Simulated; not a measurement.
# I2NC5H3, LDA +U: a self-consistent calculation at fixed positions

Program: an electronic-structure code (development build), plane waves with its own PAW datasets. The cell comes from a database entry, at a slightly scaled volume.

## Input

Lengths are in Å, energies in eV and positions fractional. Keys for the starting density, mixing and convergence are left out.

```yaml
crystal:
  lattice:
    - [-3.433059, 0.0, 3.126279]
    - [3.433059, 0.0, 3.126279]
    - [0.0, 8.583279, 3.126279]
  atoms:
    - { symbol: I, position: [0.02609, 0.02609, 0.65822] }
    - { symbol: I, position: [0.68431, 0.68431, 0.34178] }
    - { symbol: "N", position: [0.7865, 0.7865, 0.0] }
    - { symbol: C, position: [0.7396, 0.7396, 0.8684] }
    - { symbol: C, position: [0.608, 0.608, 0.1316] }
    - { symbol: C, position: [0.5213, 0.5213, 0.858] }
    - { symbol: C, position: [0.3793, 0.3793, 0.142] }
    - { symbol: H, position: [0.493913, 0.493913, 0.747531] }
    - { symbol: H, position: [0.241444, 0.241444, 0.252469] }
    - { symbol: C, position: [0.342, 0.342, 0.0] }
    - { symbol: H, position: [0.169305, 0.169305, 0.0] }
kpoints:
  mp_grid: { grid: [4, 4, 2], shift: [0.0, 0.0, 0.0] }
magnetization:
  spin_polarized: false
scf:
  occupations: { method: fermi_dirac }
  lower_state_search: "off"
hamiltonian:
  pseudopotentials: { kind: paw }
  xc: lda
  hubbard:
    projectors: all-electron-ortho-atomic
    sites: [{ species: C, l: p, u_eff: 2.26 }]
basis:
  ecutwfc: 420
```

## Result

- Free energy: -16336.7563 eV per cell, -1485.1597 eV per atom (its zero depends on the PAW datasets)
- Energy extrapolated to zero smearing: -16336.7563 eV per cell
- Valence electrons: 62
- k-points at the start of the run: 14
- Spin: not polarised

Electrons near each atom are the smooth valence density's integral over a sphere (radii in Å: I 1.40, N 1.02, C 1.06, H 0.66). The spheres may overlap, only waves up to 11 Å⁻¹ are summed, and the values aren't ionic charges.

| Atom | Electrons |
|---|---|
| I 1 | 15.12 |
| I 2 | 15.12 |
| N 3 | 5.49 |
| C 4 | 4.61 |
| C 5 | 4.61 |
| C 6 | 4.68 |
| C 7 | 4.68 |
| H 8 | 0.86 |
| H 9 | 0.86 |
| C 10 | 4.67 |
| H 11 | 0.86 |

Eigenvalues of the Hubbard occupation matrices (for one spin):

- C 4 2p: 0.48 0.50 0.52
- C 5 2p: 0.48 0.50 0.52
- C 6 2p: 0.50 0.53 0.59
- C 7 2p: 0.50 0.53 0.59
- C 10 2p: 0.45 0.53 0.59

Long-wave Fourier components of the smooth valence density, as its integral over the cell times exp(-iG·r), in electrons:

| h k l | d, Å | Re | Im |
|---|---|---|---|
| 0 0 1 | 8.583 | 1.89 | 0.00 |
| 0 1 0 | 4.464 | -1.26 | 13.0 |
| 0 1 1 | 4.464 | -1.26 | 13.0 |
| 1 0 0 | 4.464 | -1.26 | 13.0 |
| 1 0 1 | 4.464 | -1.26 | 13.0 |
| 0 0 2 | 4.292 | -5.87 | 0.00 |
| 0 1 2 | 3.596 | -15.7 | -15.6 |
| 0 1 -1 | 3.596 | -15.7 | -15.6 |
| 1 0 2 | 3.596 | -15.7 | -15.6 |
| 1 0 -1 | 3.596 | -15.7 | -15.6 |
| 1 -1 0 | 3.433 | 40.9 | 0.00 |
| 1 -1 1 | 3.188 | 1.47 | 0.00 |
| 1 -1 -1 | 3.188 | 1.47 | 0.00 |
| 1 1 1 | 3.126 | -8.28 | 23.7 |

This state isn't known to be the ground state.
